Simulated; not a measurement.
# GaAs, PBE: a self-consistent calculation at fixed positions

Program: an electronic-structure code (development build), plane waves with its own PAW datasets. The cell is a known structure type with other elements put in, then strained and with its atoms displaced. It was generated, and needn't be a real material.

## Input

Lengths are in Å, energies in eV and positions fractional. Keys for the starting density, mixing and convergence are left out.

```yaml
crystal:
  lattice:
    - [-0.014785, 2.720712, 2.730497]
    - [2.720508, -0.003599, 2.719311]
    - [2.718961, 2.70798, -0.002052]
  atoms:
    - { symbol: Ga, position: [0.014644, 0.011328, 0.949102] }
    - { symbol: As, position: [0.490933, 0.503776, 0.464817] }
kpoints:
  mp_grid: { grid: [6, 6, 6], shift: [0.5, 0.5, 0.0] }
magnetization:
  spin_polarized: false
scf:
  occupations: { method: fermi_dirac }
  lower_state_search: "off"
hamiltonian:
  pseudopotentials: { kind: paw }
  xc: pbe
basis:
  ecutwfc: 420
```

## Result

- Free energy: -8639.2144 eV per cell, -4319.6072 eV per atom (its zero depends on the PAW datasets)
- Energy extrapolated to zero smearing: -8639.1966 eV per cell
- Valence electrons: 28
- k-points at the start of the run: 108
- Spin: not polarised

Electrons near each atom are the smooth valence density's integral over a sphere (radii in Å: Ga 1.40, As 1.40). The spheres may overlap, only waves up to 11 Å⁻¹ are summed, and the values aren't ionic charges.

| Atom | Electrons |
|---|---|
| Ga 1 | 11.90 |
| As 2 | 14.01 |

Long-wave Fourier components of the smooth valence density, as its integral over the cell times exp(-iG·r), in electrons:

| h k l | d, Å | Re | Im |
|---|---|---|---|
| 1 0 0 | 3.159 | -1.12 | -1.45 |
| 0 1 0 | 3.142 | -1.11 | -0.42 |
| 0 0 1 | 3.139 | -1.30 | 0.65 |
| 1 1 1 | 3.136 | -0.86 | -1.16 |
| 0 1 1 | 2.727 | 17.5 | 3.94 |
| 1 1 0 | 2.726 | 17.8 | -1.08 |
| 1 0 1 | 2.716 | 17.3 | 4.49 |
| 1 0 -1 | 1.933 | 13.0 | -3.83 |
| 1 -1 0 | 1.930 | 13.6 | 0.41 |
| 2 1 1 | 1.927 | 13.2 | 2.52 |
| 1 2 1 | 1.923 | 13.4 | 2.13 |
| 0 1 -1 | 1.921 | 12.8 | -4.21 |
| 1 1 2 | 1.919 | 12.0 | 6.20 |
| 1 -1 -1 | 1.649 | -0.13 | -1.18 |

This state isn't known to be the ground state.
